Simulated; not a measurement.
# Au2Br6Cs2, PBE: a self-consistent calculation at fixed positions

Program: an electronic-structure code (development build), plane waves with its own PAW datasets. The cell is strained, with displaced atoms. It was generated, and needn't be a real material.

## Input

Lengths are in Å, energies in eV and positions fractional. Keys for the starting density, mixing and convergence are left out.

```yaml
crystal:
  lattice:
    - [0.083559, 7.744451, -0.006011]
    - [7.718966, 0.083559, 0.131866]
    - [3.805175, 3.918385, -5.437607]
  atoms:
    - { symbol: Au, position: [0.999319, 0.017056, 0.988982] }
    - { symbol: Au, position: [0.49957, 0.510983, 0.985956] }
    - { symbol: Br, position: [0.212444, 0.22126, 0.009472] }
    - { symbol: Br, position: [0.21884, 0.732736, 0.025473] }
    - { symbol: Br, position: [0.771447, 0.754231, 0.014279] }
    - { symbol: Br, position: [0.767516, 0.197116, 0.996221] }
    - { symbol: Br, position: [0.728712, 0.70981, 0.577241] }
    - { symbol: Br, position: [0.290531, 0.27743, 0.437533] }
    - { symbol: Cs, position: [0.753742, 0.235791, 0.520432] }
    - { symbol: Cs, position: [0.248264, 0.764462, 0.488517] }
kpoints:
  mp_grid: { grid: [3, 3, 4], shift: [0.0, 0.5, 0.0] }
magnetization:
  spin_polarized: false
scf:
  occupations: { method: fermi_dirac }
  lower_state_search: "off"
hamiltonian:
  pseudopotentials: { kind: paw }
  xc: pbe
basis:
  ecutwfc: 420
```

## Result

- Free energy: -54347.1378 eV per cell, -5434.7138 eV per atom (its zero depends on the PAW datasets)
- Energy extrapolated to zero smearing: -54347.1272 eV per cell
- Valence electrons: 98
- k-points at the start of the run: 19
- Spin: not polarised

Electrons near each atom are the smooth valence density's integral over a sphere (radii in Å: Au 1.40, Br 1.40, Cs 1.40). The spheres may overlap, only waves up to 11 Å⁻¹ are summed, and the values aren't ionic charges.

| Atom | Electrons |
|---|---|
| Au 1 | 17.98 |
| Au 2 | 17.94 |
| Br 3 | 6.12 |
| Br 4 | 6.05 |
| Br 5 | 6.05 |
| Br 6 | 6.30 |
| Br 7 | 6.29 |
| Br 8 | 6.12 |
| Cs 9 | 6.68 |
| Cs 10 | 6.68 |

Long-wave Fourier components of the smooth valence density, as its integral over the cell times exp(-iG·r), in electrons:

| h k l | d, Å | Re | Im |
|---|---|---|---|
| 0 1 0 | 6.420 | 1.11 | -0.33 |
| 1 0 1 | 6.337 | -1.39 | -0.01 |
| 1 0 0 | 6.325 | 1.84 | 0.33 |
| 0 1 1 | 6.215 | 1.14 | -0.54 |
| 1 1 1 | 5.525 | 31.1 | 1.08 |
| 0 0 1 | 5.498 | 31.6 | 1.80 |
| 1 -1 0 | 5.407 | 31.0 | 3.47 |
| 1 1 0 | 3.943 | 29.5 | -1.16 |
| 1 -1 1 | 3.906 | 29.2 | 6.73 |
| 2 0 1 | 3.872 | 29.0 | 0.31 |
| 0 2 1 | 3.857 | 29.5 | -6.16 |
| 1 1 2 | 3.853 | 29.4 | 3.47 |
| 1 -1 -1 | 3.806 | 29.4 | 2.16 |
| 0 1 -1 | 3.356 | 3.43 | 0.28 |

This state isn't known to be the ground state.
